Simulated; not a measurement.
# Cu3N, a composed functional: a self-consistent calculation at fixed positions

Program: an electronic-structure code (development build), plane waves with its own PAW datasets. The cell is strained, with displaced atoms. It was generated, and needn't be a real material.

## Input

Lengths are in Å, energies in eV and positions fractional. Keys for the starting density, mixing and convergence are left out.

```yaml
crystal:
  lattice:
    - [3.664287, 0.034655, -9.5e-05]
    - [0.034655, 3.813844, -0.005687]
    - [-9.5e-05, -0.005687, 3.686464]
  atoms:
    - { symbol: Cu, position: [0.487853, 0.99804, 0.999753], spin: 1.0 }
    - { symbol: Cu, position: [0.998593, 0.491156, 0.999625], spin: 1.0 }
    - { symbol: Cu, position: [0.999151, 0.007102, 0.503032], spin: 1.0 }
    - { symbol: "N", position: [0.010171, 0.996467, 0.999491] }
kpoints:
  mp_grid: { grid: [3, 3, 3], shift: [0, 0, 0] }
magnetization:
  spin_polarized: true
scf:
  occupations: { method: fermi_dirac }
hamiltonian:
  pseudopotentials: { kind: paw }
  xc: { exchange: pbe, correlation: pbe, exx: { coeff: 0.101 } }
basis:
  ecutwfc: 420
```

## Result

The hybrid ran on the mesh above. Its free energy and density were then corrected to a 5×5×5 mesh, by adding the change that a PBE run showed between the two meshes.

- Free energy: -20257.0153 eV per cell, -5064.2538 eV per atom (its zero depends on the PAW datasets)
- Valence electrons: 62
- k-points at the start of the run: 14
- Spin: collinear, with every site's spin moment under 0.01 μB

Electrons near each atom are the smooth valence density's integral over a sphere (radii in Å: Cu 1.40, N 1.02). The spheres may overlap, only waves up to 11 Å⁻¹ are summed, and the values aren't ionic charges.

| Atom | Electrons |
|---|---|
| Cu 1 | 19.43 |
| Cu 2 | 19.06 |
| Cu 3 | 19.34 |
| N 4 | 5.29 |

Long-wave Fourier components of the smooth valence density, as its integral over the cell times exp(-iG·r), in electrons:

| h k l | d, Å | Re | Im |
|---|---|---|---|
| 0 1 0 | 3.813 | 19.8 | -1.32 |
| 0 0 1 | 3.687 | 19.6 | 0.38 |
| 1 0 0 | 3.664 | 19.6 | -1.23 |
| 1 1 0 | 2.667 | -10.6 | -2.78 |
| 0 1 -1 | 2.655 | -10.7 | -0.17 |
| 0 1 1 | 2.646 | -10.6 | 0.35 |
| 1 -1 0 | 2.618 | -10.6 | 0.18 |
| 1 0 -1 | 2.599 | -10.5 | -1.47 |
| 1 0 1 | 2.599 | -10.5 | -0.91 |
| 1 1 -1 | 2.163 | -33.9 | -1.67 |
| 1 1 1 | 2.159 | -33.8 | -1.29 |
| 1 -1 1 | 2.136 | -33.6 | -0.82 |
| 1 -1 -1 | 2.132 | -33.5 | -1.20 |
| 0 2 0 | 1.907 | 34.7 | 0.61 |

This state isn't known to be the ground state.
